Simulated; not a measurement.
# Ag2Sb2H2, a composed functional: a self-consistent calculation at fixed positions

Program: an electronic-structure code (development build), plane waves with its own PAW datasets. The cell is a known structure type with other elements put in, at an estimated volume. It was generated, and needn't be a real material.

## Input

Lengths are in Å, energies in eV and positions fractional. Keys for the starting density, mixing and convergence are left out.

```yaml
crystal:
  lattice:
    - [2.084145, 3.609841, 0.0]
    - [-2.084145, 3.609841, 0.0]
    - [0.0, 0.0, 7.90829]
  atoms:
    - { symbol: Ag, position: [0.0, 0.0, 0.0] }
    - { symbol: Ag, position: [0.0, 0.0, 0.5] }
    - { symbol: Sb, position: [0.3333, 0.3334, 0.75] }
    - { symbol: Sb, position: [0.6666, 0.6667, 0.25] }
    - { symbol: H, position: [0.3333, 0.3334, 0.25] }
    - { symbol: H, position: [0.6666, 0.6667, 0.75] }
kpoints:
  mp_grid: { grid: [5, 5, 3], shift: [0.0, 0.0, 0.0] }
magnetization:
  spin_polarized: false
scf:
  occupations: { method: fermi_dirac }
  lower_state_search: "off"
hamiltonian:
  pseudopotentials: { kind: paw }
  xc: { exchange: rpw86, correlation: lda }
basis:
  ecutwfc: 420
```

## Result

- Free energy: -28596.2015 eV per cell, -4766.0336 eV per atom (its zero depends on the PAW datasets)
- Energy extrapolated to zero smearing: -28596.1588 eV per cell
- Valence electrons: 70
- k-points at the start of the run: 18
- Spin: not polarised

Electrons near each atom are the smooth valence density's integral over a sphere (radii in Å: Ag 1.40, Sb 1.40, H 0.66). The spheres may overlap, only waves up to 11 Å⁻¹ are summed, and the values aren't ionic charges.

| Atom | Electrons |
|---|---|
| Ag 1 | 17.95 |
| Ag 2 | 17.95 |
| Sb 3 | 12.92 |
| Sb 4 | 12.92 |
| H 5 | 0.59 |
| H 6 | 0.59 |

Long-wave Fourier components of the smooth valence density, as its integral over the cell times exp(-iG·r), in electrons:

| h k l | d, Å | Re | Im |
|---|---|---|---|
| 0 0 2 | 3.954 | 6.75 | 0.00 |
| 0 1 0 | 3.610 | 17.4 | 0.00 |
| 1 0 0 | 3.610 | 17.4 | 0.00 |
| 1 1 0 | 3.610 | 17.4 | 0.00 |
| 0 1 1 | 3.284 | 15.1 | 0.00 |
| 0 1 -1 | 3.284 | -15.1 | 0.00 |
| 1 0 1 | 3.284 | 15.1 | 0.00 |
| 1 0 -1 | 3.284 | -15.1 | 0.00 |
| 1 1 1 | 3.284 | -15.1 | 0.00 |
| 1 1 -1 | 3.284 | 15.1 | 0.00 |
| 0 1 2 | 2.666 | 31.7 | 0.00 |
| 0 1 -2 | 2.666 | 31.7 | 0.00 |
| 1 0 2 | 2.666 | 31.7 | 0.00 |
| 1 0 -2 | 2.666 | 31.7 | 0.00 |

This state isn't known to be the ground state.
